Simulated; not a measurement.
# SrB6, PBE: a self-consistent calculation at fixed positions

Program: an electronic-structure code (development build), plane waves with its own PAW datasets. The cell is a known structure type with other elements put in, at an estimated volume. It was generated, and needn't be a real material.

## Input

Lengths are in Å, energies in eV and positions fractional. Keys for the starting density, mixing and convergence are left out.

```yaml
crystal:
  lattice:
    - [4.126495, 0.0, 0.0]
    - [0.0, 4.126495, 0.0]
    - [0.0, 0.0, 4.126495]
  atoms:
    - { symbol: Sr, position: [0.0, 0.0, 0.0] }
    - { symbol: B, position: [0.207, 0.5, 0.5] }
    - { symbol: B, position: [0.5, 0.207, 0.5] }
    - { symbol: B, position: [0.793, 0.5, 0.5] }
    - { symbol: B, position: [0.5, 0.793, 0.5] }
    - { symbol: B, position: [0.5, 0.5, 0.207] }
    - { symbol: B, position: [0.5, 0.5, 0.793] }
kpoints:
  mp_grid: { grid: [4, 4, 4], shift: [0.5, 0.5, 0.5] }
magnetization:
  spin_polarized: false
scf:
  occupations: { method: fermi_dirac }
  lower_state_search: "off"
hamiltonian:
  pseudopotentials: { kind: paw }
  xc: pbe
basis:
  ecutwfc: 420
```

## Result

- Free energy: -4482.7523 eV per cell, -640.3932 eV per atom (its zero depends on the PAW datasets)
- Energy extrapolated to zero smearing: -4482.7523 eV per cell
- Valence electrons: 28
- k-points at the start of the run: 4
- Spin: not polarised

Electrons near each atom are the smooth valence density's integral over a sphere (radii in Å: Sr 1.40, B 1.15). The spheres may overlap, only waves up to 11 Å⁻¹ are summed, and the values aren't ionic charges.

| Atom | Electrons |
|---|---|
| Sr 1 | 8.07 |
| B 2 | 3.70 |
| B 3 | 3.70 |
| B 4 | 3.70 |
| B 5 | 3.70 |
| B 6 | 3.70 |
| B 7 | 3.70 |

Long-wave Fourier components of the smooth valence density, as its integral over the cell times exp(-iG·r), in electrons:

| h k l | d, Å | Re | Im |
|---|---|---|---|
| 0 0 1 | 4.127 | -0.82 | 0.00 |
| 0 1 0 | 4.127 | -0.82 | 0.00 |
| 1 0 0 | 4.127 | -0.82 | 0.00 |
| 0 1 1 | 2.918 | 5.75 | 0.00 |
| 0 1 -1 | 2.918 | 5.75 | 0.00 |
| 1 0 1 | 2.918 | 5.75 | 0.00 |
| 1 0 -1 | 2.918 | 5.75 | 0.00 |
| 1 1 0 | 2.918 | 5.75 | 0.00 |
| 1 -1 0 | 2.918 | 5.75 | 0.00 |
| 1 1 1 | 2.382 | 4.90 | 0.00 |
| 1 1 -1 | 2.382 | 4.90 | 0.00 |
| 1 -1 1 | 2.382 | 4.90 | 0.00 |
| 1 -1 -1 | 2.382 | 4.90 | 0.00 |
| 0 0 2 | 2.063 | 3.85 | 0.00 |

This state isn't known to be the ground state.
